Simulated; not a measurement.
# Sm2Se8Ge2Be2, r2SCAN: a self-consistent calculation at fixed positions

Program: an electronic-structure code (development build), plane waves with its own PAW datasets. The cell is a known structure type with other elements put in, then strained and with its atoms displaced. It was generated, and needn't be a real material.

## Input

Lengths are in Å, energies in eV and positions fractional. Keys for the starting density, mixing and convergence are left out.

```yaml
crystal:
  lattice:
    - [6.30539, 0.055012, 0.014418]
    - [0.056793, 6.69049, -0.115053]
    - [-2.590176, -0.162763, 7.776291]
  atoms:
    - { symbol: Sm, position: [0.272045, 0.30383, 0.444055] }
    - { symbol: Sm, position: [0.755305, 0.807851, 0.549122] }
    - { symbol: Se, position: [0.470354, 0.051245, 0.702595] }
    - { symbol: Se, position: [0.479009, 0.51159, 0.276593] }
    - { symbol: Se, position: [0.54183, 0.515073, 0.720979] }
    - { symbol: Se, position: [0.435978, 0.019828, 0.270022] }
    - { symbol: Ge, position: [0.292653, 0.730092, 0.683468] }
    - { symbol: Ge, position: [0.715659, 0.266629, 0.315581] }
    - { symbol: Se, position: [0.921906, 0.2935, 0.142653] }
    - { symbol: Se, position: [0.06882, 0.776995, 0.824661] }
    - { symbol: Se, position: [0.065604, 0.692189, 0.44074] }
    - { symbol: Se, position: [0.95868, 0.187103, 0.577126] }
    - { symbol: Be, position: [0.762884, 0.778634, 0.089451] }
    - { symbol: Be, position: [0.240314, 0.281282, 0.936403] }
kpoints:
  mp_grid: { grid: [3, 3, 3], shift: [0.0, 0.0, 0.0] }
magnetization:
  spin_polarized: false
scf:
  occupations: { method: fermi_dirac }
  lower_state_search: standard
hamiltonian:
  pseudopotentials: { kind: paw }
  xc: r2scan
basis:
  ecutwfc: 500
```

## Result

- Free energy: -69124.3703 eV per cell, -4937.4550 eV per atom (its zero depends on the PAW datasets)
- Energy extrapolated to zero smearing: -69124.0945 eV per cell
- Valence electrons: 192
- k-points at the start of the run: 14
- Spin: not polarised

Electrons near each atom are the smooth valence density's integral over a sphere (radii in Å: Sm 1.40, Se 1.40, Ge 1.40, Be 1.31). The spheres may overlap, only waves up to 11 Å⁻¹ are summed, and the values aren't ionic charges.

| Atom | Electrons |
|---|---|
| Sm 1 | 14.00 |
| Sm 2 | 13.95 |
| Se 3 | 15.16 |
| Se 4 | 15.34 |
| Se 5 | 15.44 |
| Se 6 | 15.15 |
| Ge 7 | 14.20 |
| Ge 8 | 13.60 |
| Se 9 | 15.15 |
| Se 10 | 15.43 |
| Se 11 | 15.61 |
| Se 12 | 15.26 |
| Be 13 | 0.94 |
| Be 14 | 0.93 |

Long-wave Fourier components of the smooth valence density, as its integral over the cell times exp(-iG·r), in electrons:

| h k l | d, Å | Re | Im |
|---|---|---|---|
| 0 0 1 | 7.779 | -57.2 | 1.80 |
| 0 1 0 | 6.687 | -4.35 | -3.65 |
| 1 0 0 | 5.987 | -9.79 | -7.50 |
| 1 0 -1 | 5.683 | -9.06 | 0.80 |
| 0 1 -1 | 5.161 | 36.7 | -12.7 |
| 0 1 1 | 4.985 | -39.2 | 8.63 |
| 1 1 0 | 4.472 | 18.7 | 4.92 |
| 1 -1 0 | 4.449 | -14.4 | -5.09 |
| 1 1 -1 | 4.398 | 14.6 | -21.9 |
| 1 -1 -1 | 4.266 | -16.7 | -13.7 |
| 1 0 1 | 4.156 | 15.0 | 7.29 |
| 0 0 2 | 3.889 | -37.0 | -7.78 |
| 1 0 -2 | 3.861 | 37.0 | 5.68 |
| 1 -1 1 | 3.554 | -3.94 | 2.39 |

This state isn't known to be the ground state.
